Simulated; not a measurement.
# Cs3GaF6, LC-ωPBE: a self-consistent calculation at fixed positions

Program: an electronic-structure code (development build), plane waves with its own PAW datasets. The cell is strained, with displaced atoms. It was generated, and needn't be a real material.

## Input

Lengths are in Å, energies in eV and positions fractional. Keys for the starting density, mixing and convergence are left out.

```yaml
crystal:
  lattice:
    - [0.222084, 4.743873, 4.698207]
    - [4.748538, 0.117544, 4.802747]
    - [4.664628, 4.764503, 0.201454]
  atoms:
    - { symbol: Cs, position: [0.729083, 0.75494, 0.767887] }
    - { symbol: Cs, position: [0.23856, 0.252769, 0.271594] }
    - { symbol: Cs, position: [0.982462, 0.020653, 0.016417] }
    - { symbol: Ga, position: [0.51479, 0.493789, 0.494849] }
    - { symbol: F, position: [0.280158, 0.713807, 0.717794] }
    - { symbol: F, position: [0.687444, 0.299746, 0.714088] }
    - { symbol: F, position: [0.702607, 0.30168, 0.279863] }
    - { symbol: F, position: [0.292306, 0.714374, 0.297532] }
    - { symbol: F, position: [0.699926, 0.701261, 0.293171] }
    - { symbol: F, position: [0.306503, 0.283699, 0.698294] }
kpoints:
  mp_grid: { grid: [2, 2, 2], shift: [0, 0, 0] }
magnetization:
  spin_polarized: false
scf:
  occupations: { method: fermi_dirac }
hamiltonian:
  pseudopotentials: { kind: paw }
  xc: lc_wpbe
basis:
  ecutwfc: 420
```

## Result

The hybrid ran on the mesh above. Its free energy and density were then corrected to a 4×4×4 mesh, by adding the change that a PBE run showed between the two meshes.

- Free energy: -25658.7394 eV per cell, -2565.8739 eV per atom (its zero depends on the PAW datasets)
- Valence electrons: 82
- k-points at the start of the run: 8
- Spin: not polarised

Electrons near each atom are the smooth valence density's integral over a sphere (radii in Å: Cs 1.40, Ga 1.40, F 0.96). The spheres may overlap, only waves up to 11 Å⁻¹ are summed, and the values aren't ionic charges.

| Atom | Electrons |
|---|---|
| Cs 1 | 6.70 |
| Cs 2 | 6.69 |
| Cs 3 | 6.77 |
| Ga 4 | 13.18 |
| F 5 | 6.72 |
| F 6 | 6.76 |
| F 7 | 6.77 |
| F 8 | 6.73 |
| F 9 | 6.76 |
| F 10 | 6.74 |

Long-wave Fourier components of the smooth valence density, as its integral over the cell times exp(-iG·r), in electrons:

| h k l | d, Å | Re | Im |
|---|---|---|---|
| 1 1 1 | 5.574 | -15.6 | -0.73 |
| 0 1 0 | 5.391 | -15.4 | -0.99 |
| 0 0 1 | 5.259 | -14.9 | -0.91 |
| 1 0 0 | 5.227 | -17.1 | 1.18 |
| 1 0 1 | 4.693 | 20.3 | 0.25 |
| 1 1 0 | 4.641 | 20.4 | -1.47 |
| 0 1 1 | 4.587 | 19.4 | 1.46 |
| 1 2 1 | 3.375 | 11.9 | -2.66 |
| 2 1 1 | 3.332 | 13.1 | -0.66 |
| 1 1 2 | 3.328 | 11.3 | -0.69 |
| 0 1 -1 | 3.269 | 11.5 | -0.11 |
| 1 -1 0 | 3.234 | 11.4 | -2.35 |
| 1 0 -1 | 3.160 | 10.6 | 2.14 |
| 2 1 2 | 2.877 | -3.21 | 0.18 |

This state isn't known to be the ground state.
